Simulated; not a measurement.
# F6PK, a composed functional: a self-consistent calculation at fixed positions

Program: an electronic-structure code (development build), plane waves with its own PAW datasets. The cell is a known structure type with other elements put in, at an estimated volume. It was generated, and needn't be a real material.

## Input

Lengths are in Å, energies in eV and positions fractional. Keys for the starting density, mixing and convergence are left out.

```yaml
crystal:
  lattice:
    - [3.69457, 2.133061, 2.423853]
    - [-3.69457, 2.133061, 2.423853]
    - [0.0, -4.266122, 2.423853]
  atoms:
    - { symbol: F, position: [0.269, 0.269, 0.918] }
    - { symbol: F, position: [0.918, 0.269, 0.269] }
    - { symbol: F, position: [0.269, 0.918, 0.269] }
    - { symbol: F, position: [0.731, 0.731, 0.082] }
    - { symbol: F, position: [0.082, 0.731, 0.731] }
    - { symbol: F, position: [0.731, 0.082, 0.731] }
    - { symbol: P, position: [0.0, 0.0, 0.0] }
    - { symbol: K, position: [0.5, 0.5, 0.5] }
kpoints:
  mp_grid: { grid: [4, 4, 4], shift: [0.5, 0.5, 0.5] }
magnetization:
  spin_polarized: false
scf:
  occupations: { method: fermi_dirac }
  lower_state_search: "off"
hamiltonian:
  pseudopotentials: { kind: paw }
  xc: { exchange: { rpbe: 0.29, b88: 0.71 }, correlation: pbe }
basis:
  ecutwfc: 420
```

## Result

- Free energy: -7163.1926 eV per cell, -895.3991 eV per atom (its zero depends on the PAW datasets)
- Energy extrapolated to zero smearing: -7163.1926 eV per cell
- Valence electrons: 56
- k-points at the start of the run: 10
- Spin: not polarised

Electrons near each atom are the smooth valence density's integral over a sphere (radii in Å: F 0.96, P 1.39, K 1.40). The spheres may overlap, only waves up to 11 Å⁻¹ are summed, and the values aren't ionic charges.

| Atom | Electrons |
|---|---|
| F 1 | 6.65 |
| F 2 | 6.65 |
| F 3 | 6.65 |
| F 4 | 6.65 |
| F 5 | 6.65 |
| F 6 | 6.65 |
| P 7 | 5.63 |
| K 8 | 7.82 |

Long-wave Fourier components of the smooth valence density, as its integral over the cell times exp(-iG·r), in electrons:

| h k l | d, Å | Re | Im |
|---|---|---|---|
| 0 0 1 | 4.804 | 4.09 | 0.00 |
| 0 1 0 | 4.804 | 4.09 | 0.00 |
| 1 0 0 | 4.804 | 4.09 | 0.00 |
| 1 0 -1 | 3.695 | 5.72 | 0.00 |
| 0 1 -1 | 3.695 | 5.72 | 0.00 |
| 1 -1 0 | 3.695 | 5.72 | 0.00 |
| 0 1 1 | 3.161 | 4.53 | 0.00 |
| 1 0 1 | 3.161 | 4.53 | 0.00 |
| 1 1 0 | 3.161 | 4.53 | 0.00 |
| 1 -1 1 | 2.929 | 7.04 | 0.00 |
| 1 -1 -1 | 2.929 | 7.04 | 0.00 |
| 1 1 -1 | 2.929 | 7.04 | 0.00 |
| 1 1 1 | 2.424 | -30.6 | 0.00 |
| 0 0 2 | 2.402 | -8.82 | 0.00 |

This state isn't known to be the ground state.
